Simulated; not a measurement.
# LaHg2, r2SCAN: a self-consistent calculation at fixed positions

Program: an electronic-structure code (development build), plane waves with its own PAW datasets. The cell is a known structure type with other elements put in, at an estimated volume. It was generated, and needn't be a real material.

## Input

Lengths are in Å, energies in eV and positions fractional. Keys for the starting density, mixing and convergence are left out.

```yaml
crystal:
  lattice:
    - [4.989041, 0.0, 0.0]
    - [-2.494521, 4.32064, 0.0]
    - [0.0, 0.0, 3.719195]
  atoms:
    - { symbol: La, position: [0.0, 0.0, 0.0] }
    - { symbol: Hg, position: [0.3333, 0.6667, 0.5] }
    - { symbol: Hg, position: [0.6666, 0.3333, 0.5] }
kpoints:
  mp_grid: { grid: [4, 4, 5], shift: [0.0, 0.0, 0.5] }
magnetization:
  spin_polarized: false
scf:
  occupations: { method: fermi_dirac }
  lower_state_search: "off"
hamiltonian:
  pseudopotentials: { kind: paw }
  xc: r2scan
basis:
  ecutwfc: 500
```

## Result

- Free energy: -33922.0934 eV per cell, -11307.3645 eV per atom (its zero depends on the PAW datasets)
- Energy extrapolated to zero smearing: -33922.0646 eV per cell
- Valence electrons: 51
- k-points at the start of the run: 21
- Spin: not polarised

Electrons near each atom are the smooth valence density's integral over a sphere (radii in Å: La 1.40, Hg 1.40). The spheres may overlap, only waves up to 11 Å⁻¹ are summed, and the values aren't ionic charges.

| Atom | Electrons |
|---|---|
| La 1 | 8.14 |
| Hg 2 | 18.69 |
| Hg 3 | 18.69 |

Long-wave Fourier components of the smooth valence density, as its integral over the cell times exp(-iG·r), in electrons:

| h k l | d, Å | Re | Im |
|---|---|---|---|
| 0 1 0 | 4.321 | -9.41 | 0.00 |
| 1 0 0 | 4.321 | -9.41 | 0.00 |
| 1 -1 0 | 4.321 | -9.41 | 0.00 |
| 0 0 1 | 3.719 | -23.8 | 0.00 |
| 0 1 1 | 2.819 | 15.3 | 0.00 |
| 0 1 -1 | 2.819 | 15.3 | 0.00 |
| 1 0 1 | 2.819 | 15.3 | 0.00 |
| 1 0 -1 | 2.819 | 15.3 | 0.00 |
| 1 -1 1 | 2.819 | 15.3 | 0.00 |
| 1 -1 -1 | 2.819 | 15.3 | 0.00 |
| 1 1 0 | 2.494 | 23.5 | 0.01 |
| 1 -2 0 | 2.494 | 23.5 | 0.01 |
| 2 -1 0 | 2.494 | 23.5 | 0.01 |
| 0 2 0 | 2.160 | -6.80 | 0.00 |

This state isn't known to be the ground state.
